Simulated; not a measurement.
# P6Zn2O8, a composed functional: a self-consistent calculation at fixed positions

Program: an electronic-structure code (development build), plane waves with its own PAW datasets. The cell is a known structure type with other elements put in, then strained and with its atoms displaced. It was generated, and needn't be a real material.

## Input

Lengths are in Å, energies in eV and positions fractional. Keys for the starting density, mixing and convergence are left out.

```yaml
crystal:
  lattice:
    - [6.82415, -0.054727, -0.076024]
    - [-0.042438, 5.560302, -0.044443]
    - [-0.06525, -0.042453, 5.221004]
  atoms:
    - { symbol: P, position: [0.747188, 0.691987, 0.999194] }
    - { symbol: P, position: [0.233772, 0.307696, 0.5001] }
    - { symbol: P, position: [0.500878, 0.183297, 0.997283] }
    - { symbol: P, position: [0.999493, 0.820428, 0.488904] }
    - { symbol: Zn, position: [0.012436, 0.196718, 0.997172] }
    - { symbol: Zn, position: [0.505248, 0.809531, 0.498563] }
    - { symbol: P, position: [0.246006, 0.684441, 0.995109] }
    - { symbol: P, position: [0.754574, 0.323346, 0.510647] }
    - { symbol: O, position: [0.723287, 0.618745, 0.423668] }
    - { symbol: O, position: [0.217622, 0.400029, 0.93345] }
    - { symbol: O, position: [0.546658, 0.161871, 0.433925] }
    - { symbol: O, position: [0.056282, 0.842778, 0.952269] }
    - { symbol: O, position: [0.928884, 0.212522, 0.346648] }
    - { symbol: O, position: [0.451565, 0.770636, 0.841536] }
    - { symbol: O, position: [0.279776, 0.669843, 0.302176] }
    - { symbol: O, position: [0.794049, 0.31774, 0.813309] }
kpoints:
  mp_grid: { grid: [3, 3, 4], shift: [0.5, 0.0, 0.0] }
magnetization:
  spin_polarized: false
scf:
  occupations: { method: cold, width: 0.0323 }
  lower_state_search: "off"
hamiltonian:
  pseudopotentials: { kind: paw }
  xc: { exchange: { b88: 0.74, rpbe: 0.26 }, correlation: pbe }
basis:
  ecutwfc: 420
```

## Result

- Free energy: -15742.0675 eV per cell, -983.8792 eV per atom (its zero depends on the PAW datasets)
- Energy extrapolated to zero smearing: -15742.0671 eV per cell
- Valence electrons: 102
- k-points at the start of the run: 19
- Spin: not polarised

Electrons near each atom are the smooth valence density's integral over a sphere (radii in Å: P 1.39, Zn 1.40, O 0.95). The spheres may overlap, only waves up to 11 Å⁻¹ are summed, and the values aren't ionic charges.

| Atom | Electrons |
|---|---|
| P 1 | 4.02 |
| P 2 | 3.99 |
| P 3 | 3.97 |
| P 4 | 4.01 |
| Zn 5 | 12.13 |
| Zn 6 | 12.03 |
| P 7 | 8.05 |
| P 8 | 7.62 |
| O 9 | 5.75 |
| O 10 | 5.87 |
| O 11 | 5.71 |
| O 12 | 5.82 |
| O 13 | 5.83 |
| O 14 | 5.77 |
| O 15 | 5.82 |
| O 16 | 5.85 |

Long-wave Fourier components of the smooth valence density, as its integral over the cell times exp(-iG·r), in electrons:

| h k l | d, Å | Re | Im |
|---|---|---|---|
| 1 0 0 | 6.822 | 0.80 | -0.13 |
| 0 1 0 | 5.559 | -0.58 | 0.23 |
| 0 0 1 | 5.219 | 0.62 | -0.67 |
| 1 -1 0 | 4.344 | -7.78 | 18.4 |
| 1 1 0 | 4.276 | 7.22 | -17.1 |
| 1 0 -1 | 4.194 | 20.3 | -9.88 |
| 1 0 1 | 4.098 | 18.7 | -12.6 |
| 0 1 -1 | 3.837 | -1.36 | -8.37 |
| 0 1 1 | 3.774 | -0.35 | -9.12 |
| 2 0 0 | 3.411 | 10.8 | -1.02 |
| 1 1 -1 | 3.353 | 3.47 | 4.07 |
| 1 -1 -1 | 3.343 | 5.79 | 4.07 |
| 1 -1 1 | 3.335 | 6.97 | 1.98 |
| 1 1 1 | 3.264 | 9.82 | 1.64 |

This state isn't known to be the ground state.
